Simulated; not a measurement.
# ZnInLi4AuSb, PBEsol: a self-consistent calculation at fixed positions

Program: an electronic-structure code (development build), plane waves with its own PAW datasets. The cell is a stack of two films. It was generated, and needn't be a real material.

## Input

Lengths are in Å, energies in eV and positions fractional. Keys for the starting density, mixing and convergence are left out.

```yaml
crystal:
  lattice:
    - [4.552925, 0.179805, 0.174405]
    - [2.432178, 4.038405, 0.041293]
    - [0.324741, -0.098708, 8.70378]
  atoms:
    - { symbol: Zn, position: [0.740489, 0.37248, 0.110347] }
    - { symbol: In, position: [0.408861, 0.054755, 0.029556] }
    - { symbol: Li, position: [0.034541, 0.722599, 0.271371] }
    - { symbol: Li, position: [0.392147, 0.092226, 0.401468] }
    - { symbol: Au, position: [0.381693, 0.877894, 0.645784] }
    - { symbol: Li, position: [0.985834, 0.54986, 0.559096] }
    - { symbol: Sb, position: [0.651996, 0.240056, 0.763977] }
    - { symbol: Li, position: [0.030752, 0.521408, 0.880664] }
kpoints:
  mp_grid: { grid: [5, 5, 2], shift: [0.5, 0.5, 0.5] }
magnetization:
  spin_polarized: false
scf:
  occupations: { method: gaussian, width: 0.0224 }
  lower_state_search: "off"
hamiltonian:
  pseudopotentials: { kind: paw }
  xc: pbesol
basis:
  ecutwfc: 420
```

## Result

- Free energy: -29033.6573 eV per cell, -3629.2072 eV per atom (its zero depends on the PAW datasets)
- Energy extrapolated to zero smearing: -29033.6568 eV per cell
- Valence electrons: 71
- k-points at the start of the run: 25
- Spin: not polarised

Electrons near each atom are the smooth valence density's integral over a sphere (radii in Å: Zn 1.40, In 1.40, Li 1.40, Au 1.40, Sb 1.40). The spheres may overlap, only waves up to 11 Å⁻¹ are summed, and the values aren't ionic charges.

| Atom | Electrons |
|---|---|
| Zn 1 | 11.19 |
| In 2 | 11.60 |
| Li 3 | 2.48 |
| Li 4 | 2.77 |
| Au 5 | 17.92 |
| Li 6 | 2.89 |
| Sb 7 | 13.19 |
| Li 8 | 3.05 |

Long-wave Fourier components of the smooth valence density, as its integral over the cell times exp(-iG·r), in electrons:

| h k l | d, Å | Re | Im |
|---|---|---|---|
| 0 0 1 | 8.683 | 7.79 | 17.1 |
| 0 0 2 | 4.341 | -3.58 | -22.4 |
| 1 1 0 | 4.072 | -0.35 | -13.0 |
| 0 1 0 | 3.938 | 10.2 | -9.01 |
| 1 0 0 | 3.799 | -20.0 | 1.77 |
| 1 1 1 | 3.767 | 1.54 | 5.79 |
| 0 1 -1 | 3.624 | -2.60 | -22.7 |
| 1 1 -1 | 3.611 | -1.06 | -1.08 |
| 1 0 1 | 3.584 | 1.68 | -1.59 |
| 0 1 1 | 3.550 | -4.97 | -6.11 |
| 1 0 -1 | 3.385 | -4.30 | 19.4 |
| 1 1 2 | 3.055 | -33.8 | -10.6 |
| 1 0 2 | 2.976 | 0.09 | 2.60 |
| 0 1 -2 | 2.958 | -0.92 | 5.66 |

This state isn't known to be the ground state.
